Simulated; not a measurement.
# C2Cl6F6Si2Se, PBE: a self-consistent calculation at fixed positions

Program: an electronic-structure code (development build), plane waves with its own PAW datasets. The cell is a crystal's, with a point defect. It was generated, and needn't be a real material.

## Input

Lengths are in Å, energies in eV and positions fractional. Keys for the starting density, mixing and convergence are left out.

```yaml
crystal:
  lattice:
    - [6.055578, 4.985493, -0.115759]
    - [5.946511, -4.850144, -0.008908]
    - [0.371182, 0.074266, -6.490228]
  atoms:
    - { symbol: C, position: [0.370153, 0.367152, 0.248857] }
    - { symbol: C, position: [0.64862, 0.663952, 0.765987] }
    - { symbol: Cl, position: [0.29857, 0.975215, 0.181992] }
    - { symbol: Cl, position: [0.04395, 0.706352, 0.801151] }
    - { symbol: Cl, position: [0.698191, 0.034344, 0.7982] }
    - { symbol: Cl, position: [0.969012, 0.287498, 0.197049] }
    - { symbol: F, position: [0.355919, 0.374171, 0.025273] }
    - { symbol: F, position: [0.621875, 0.62175, 0.964633] }
    - { symbol: Cl, position: [0.176339, 0.16107, 0.641357] }
    - { symbol: Cl, position: [0.817842, 0.831183, 0.379768] }
    - { symbol: Si, position: [0.211061, 0.179307, 0.350962] }
    - { symbol: Si, position: [0.787445, 0.82373, 0.680114] }
    - { symbol: F, position: [0.524061, 0.283335, 0.319071] }
    - { symbol: F, position: [0.72594, 0.495282, 0.678401] }
    - { symbol: F, position: [0.474474, 0.73575, 0.702688] }
    - { symbol: F, position: [0.29708, 0.535436, 0.326589] }
    - { symbol: Se, position: [0.672335, 0.548306, 0.372024] }
kpoints:
  mp_grid: { grid: [3, 3, 3], shift: [0.0, 0.5, 0.5] }
magnetization:
  spin_polarized: false
scf:
  occupations: { method: fermi_dirac }
  lower_state_search: "off"
hamiltonian:
  pseudopotentials: { kind: paw }
  xc: pbe
basis:
  ecutwfc: 420
```

## Result

- Free energy: -18566.8350 eV per cell, -1092.1668 eV per atom (its zero depends on the PAW datasets)
- Energy extrapolated to zero smearing: -18566.6902 eV per cell
- Valence electrons: 116
- k-points at the start of the run: 14
- Spin: not polarised

Electrons near each atom are the smooth valence density's integral over a sphere (radii in Å: C 1.06, Cl 1.28, F 0.96, Si 1.40, Se 1.40). The spheres may overlap, only waves up to 11 Å⁻¹ are summed, and the values aren't ionic charges.

| Atom | Electrons |
|---|---|
| C 1 | 4.85 |
| C 2 | 5.06 |
| Cl 3 | 6.37 |
| Cl 4 | 6.19 |
| Cl 5 | 6.47 |
| Cl 6 | 6.23 |
| F 7 | 6.72 |
| F 8 | 6.85 |
| Cl 9 | 6.37 |
| Cl 10 | 6.37 |
| Si 11 | 4.49 |
| Si 12 | 5.03 |
| F 13 | 6.82 |
| F 14 | 6.79 |
| F 15 | 6.74 |
| F 16 | 6.76 |
| Se 17 | 14.89 |

Long-wave Fourier components of the smooth valence density, as its integral over the cell times exp(-iG·r), in electrons:

| h k l | d, Å | Re | Im |
|---|---|---|---|
| 1 0 0 | 7.678 | -21.4 | 12.4 |
| 0 1 0 | 7.521 | -25.1 | 5.88 |
| 0 0 1 | 6.485 | -10.4 | -8.73 |
| 1 1 0 | 5.987 | -3.58 | -15.1 |
| 1 0 1 | 5.107 | -10.6 | -4.71 |
| 0 1 1 | 4.975 | -14.3 | 7.61 |
| 1 -1 0 | 4.916 | 34.3 | -8.29 |
| 0 1 -1 | 4.850 | 23.1 | -13.4 |
| 1 0 -1 | 4.814 | 10.9 | -14.7 |
| 1 1 1 | 4.554 | 3.52 | 3.24 |
| 1 1 -1 | 4.259 | -5.41 | 11.9 |
| 1 -1 1 | 3.959 | -12.6 | 0.13 |
| 1 -1 -1 | 3.878 | 1.26 | 13.6 |
| 2 0 0 | 3.839 | -16.2 | -9.58 |

This state isn't known to be the ground state.
